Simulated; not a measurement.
# Rh3Ce, PBE: a self-consistent calculation at fixed positions

Program: an electronic-structure code (development build), plane waves with its own PAW datasets. The cell is a known structure type with other elements put in, then strained and with its atoms displaced. It was generated, and needn't be a real material.

## Input

Lengths are in Å, energies in eV and positions fractional. Keys for the starting density, mixing and convergence are left out.

```yaml
crystal:
  lattice:
    - [4.358358, -0.031171, 0.016644]
    - [-0.031171, 4.256607, 0.068996]
    - [0.016644, 0.068996, 4.262089]
  atoms:
    - { symbol: Rh, position: [0.04332, 0.498222, 0.496333] }
    - { symbol: Rh, position: [0.50766, 0.979956, 0.524301] }
    - { symbol: Rh, position: [0.475591, 0.498503, 0.985531] }
    - { symbol: Ce, position: [0.992805, 0.982069, 0.998641] }
kpoints:
  mp_grid: { grid: [4, 4, 4], shift: [0.0, 0.5, 0.5] }
magnetization:
  spin_polarized: false
scf:
  occupations: { method: fermi_dirac }
  lower_state_search: "off"
hamiltonian:
  pseudopotentials: { kind: paw }
  xc: pbe
basis:
  ecutwfc: 420
```

## Result

- Free energy: -25785.8164 eV per cell, -6446.4541 eV per atom (its zero depends on the PAW datasets)
- Energy extrapolated to zero smearing: -25785.7180 eV per cell
- Valence electrons: 63
- k-points at the start of the run: 32
- Spin: not polarised

Electrons near each atom are the smooth valence density's integral over a sphere (radii in Å: Rh 1.40, Ce 1.40). The spheres may overlap, only waves up to 11 Å⁻¹ are summed, and the values aren't ionic charges.

| Atom | Electrons |
|---|---|
| Rh 1 | 16.05 |
| Rh 2 | 16.03 |
| Rh 3 | 16.04 |
| Ce 4 | 9.40 |

Long-wave Fourier components of the smooth valence density, as its integral over the cell times exp(-iG·r), in electrons:

| h k l | d, Å | Re | Im |
|---|---|---|---|
| 1 0 0 | 4.358 | -6.50 | -4.72 |
| 0 0 1 | 4.260 | -6.09 | 3.01 |
| 0 1 0 | 4.255 | -6.34 | 2.23 |
| 1 -1 0 | 3.067 | -5.71 | 6.18 |
| 0 1 1 | 3.061 | -6.16 | 0.17 |
| 1 0 1 | 3.059 | -5.75 | -1.89 |
| 1 0 -1 | 3.034 | -5.74 | 3.75 |
| 1 1 0 | 3.022 | -5.97 | 4.42 |
| 0 1 -1 | 2.963 | -5.73 | -1.73 |
| 1 -1 -1 | 2.510 | 29.6 | -2.65 |
| 1 1 1 | 2.499 | 29.2 | -0.02 |
| 1 -1 1 | 2.468 | 28.4 | -3.21 |
| 1 1 -1 | 2.432 | 28.2 | 0.61 |
| 2 0 0 | 2.179 | 23.2 | -2.22 |

This state isn't known to be the ground state.
